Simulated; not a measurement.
# NiV2Se4, a composed functional: a self-consistent calculation at fixed positions

Program: an electronic-structure code (development build), plane waves with its own PAW datasets. The cell is strained, with displaced atoms. It was generated, and needn't be a real material.

## Input

Lengths are in Å, energies in eV and positions fractional. Keys for the starting density, mixing and convergence are left out.

```yaml
crystal:
  lattice:
    - [-0.001112, 3.450299, 0.002169]
    - [3.08186, -1.726143, -0.008433]
    - [0.330982, -0.007384, -11.581839]
  atoms:
    - { symbol: Ni, position: [0.012689, 0.966517, 0.984254] }
    - { symbol: V, position: [0.905251, 0.835661, 0.732886] }
    - { symbol: V, position: [0.050557, 0.069524, 0.255137] }
    - { symbol: Se, position: [0.332686, 0.648811, 0.612657] }
    - { symbol: Se, position: [0.66268, 0.345814, 0.381186] }
    - { symbol: Se, position: [0.314357, 0.693714, 0.127274] }
    - { symbol: Se, position: [0.658822, 0.273257, 0.906534] }
kpoints:
  mp_grid: { grid: [4, 4, 1], shift: [0, 0, 0] }
magnetization:
  spin_polarized: false
scf:
  occupations: { method: fermi_dirac }
hamiltonian:
  pseudopotentials: { kind: paw }
  xc:
    exchange: pbe
    correlation: pbe
    exx: { coeff: 0.285, omega: 0.261 }
basis:
  ecutwfc: 420
```

## Result

The hybrid ran on the mesh above. Its free energy and density were then corrected to a 6×6×2 mesh, by adding the change that a PBE run showed between the two meshes.

- Free energy: -33544.0045 eV per cell, -4792.0006 eV per atom (its zero depends on the PAW datasets)
- Valence electrons: 108
- k-points at the start of the run: 10
- Spin: not polarised

Electrons near each atom are the smooth valence density's integral over a sphere (radii in Å: Ni 1.38, V 1.40, Se 1.40). The spheres may overlap, only waves up to 11 Å⁻¹ are summed, and the values aren't ionic charges.

| Atom | Electrons |
|---|---|
| Ni 1 | 18.31 |
| V 2 | 12.17 |
| V 3 | 12.30 |
| Se 4 | 15.20 |
| Se 5 | 15.12 |
| Se 6 | 15.29 |
| Se 7 | 15.51 |

Long-wave Fourier components of the smooth valence density, as its integral over the cell times exp(-iG·r), in electrons:

| h k l | d, Å | Re | Im |
|---|---|---|---|
| 0 0 1 | 11.581 | 16.3 | -1.32 |
| 0 0 2 | 5.790 | 2.38 | 0.63 |
| 0 0 3 | 3.860 | 21.2 | 9.53 |
| 0 1 0 | 3.080 | 7.13 | 5.74 |
| 1 -1 0 | 3.011 | 3.91 | -6.16 |
| 1 0 0 | 3.009 | 7.07 | -0.08 |
| 0 1 1 | 2.999 | 8.63 | 0.01 |
| 0 1 -1 | 2.954 | 27.3 | 0.43 |
| 1 -1 -1 | 2.926 | 5.27 | -6.32 |
| 1 0 1 | 2.923 | 6.00 | -0.10 |
| 1 0 -1 | 2.903 | 19.5 | -0.98 |
| 1 -1 1 | 2.903 | 7.11 | -2.63 |
| 0 0 4 | 2.895 | -11.1 | 14.2 |
| 0 1 2 | 2.755 | 36.6 | 0.43 |

This state isn't known to be the ground state.
